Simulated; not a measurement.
# Co4N2, PBE: a self-consistent calculation at fixed positions

Program: an electronic-structure code (development build), plane waves with its own PAW datasets. The cell is strained, with displaced atoms. It was generated, and needn't be a real material.

## Input

Lengths are in Å, energies in eV and positions fractional. Keys for the starting density, mixing and convergence are left out.

```yaml
crystal:
  lattice:
    - [2.77031, -0.005327, -0.014036]
    - [-0.008597, 4.489826, 0.024438]
    - [-0.021368, 0.023052, 4.208218]
  atoms:
    - { symbol: Co, position: [0.897884, 0.331155, 0.307325] }
    - { symbol: Co, position: [0.492303, 0.23028, 0.797884] }
    - { symbol: Co, position: [0.056158, 0.71496, 0.775813] }
    - { symbol: Co, position: [0.437118, 0.812351, 0.248903] }
    - { symbol: "N", position: [0.088098, 0.962724, 0.023242] }
    - { symbol: "N", position: [0.50689, 0.476787, 0.519608] }
kpoints:
  mp_grid: { grid: [6, 4, 4], shift: [0.5, 0.5, 0.5] }
magnetization:
  spin_polarized: false
scf:
  occupations: { method: fermi_dirac }
  lower_state_search: "off"
hamiltonian:
  pseudopotentials: { kind: paw }
  xc: pbe
basis:
  ecutwfc: 420
```

## Result

- Free energy: -21267.9644 eV per cell, -3544.6607 eV per atom (its zero depends on the PAW datasets)
- Energy extrapolated to zero smearing: -21267.8864 eV per cell
- Valence electrons: 78
- k-points at the start of the run: 48
- Spin: not polarised

Electrons near each atom are the smooth valence density's integral over a sphere (radii in Å: Co 1.39, N 1.02). The spheres may overlap, only waves up to 11 Å⁻¹ are summed, and the values aren't ionic charges.

| Atom | Electrons |
|---|---|
| Co 1 | 18.15 |
| Co 2 | 18.11 |
| Co 3 | 18.31 |
| Co 4 | 18.51 |
| N 5 | 5.92 |
| N 6 | 5.71 |

Long-wave Fourier components of the smooth valence density, as its integral over the cell times exp(-iG·r), in electrons:

| h k l | d, Å | Re | Im |
|---|---|---|---|
| 0 1 0 | 4.490 | -3.03 | 0.87 |
| 0 0 1 | 4.208 | 1.62 | 0.02 |
| 0 1 1 | 3.087 | 10.0 | 2.48 |
| 0 1 -1 | 3.054 | 7.22 | 4.73 |
| 1 0 0 | 2.770 | -2.68 | -3.71 |
| 1 -1 0 | 2.361 | -20.1 | -10.4 |
| 1 1 0 | 2.354 | 6.28 | -0.74 |
| 1 0 -1 | 2.325 | -5.85 | -5.51 |
| 1 0 1 | 2.303 | 5.87 | -3.58 |
| 0 2 0 | 2.245 | -28.1 | 11.3 |
| 0 0 2 | 2.104 | -30.9 | 14.1 |
| 1 -1 -1 | 2.072 | -26.6 | -16.4 |
| 1 1 -1 | 2.057 | 37.1 | 8.52 |
| 1 1 1 | 2.052 | -38.7 | 5.28 |

This state isn't known to be the ground state.
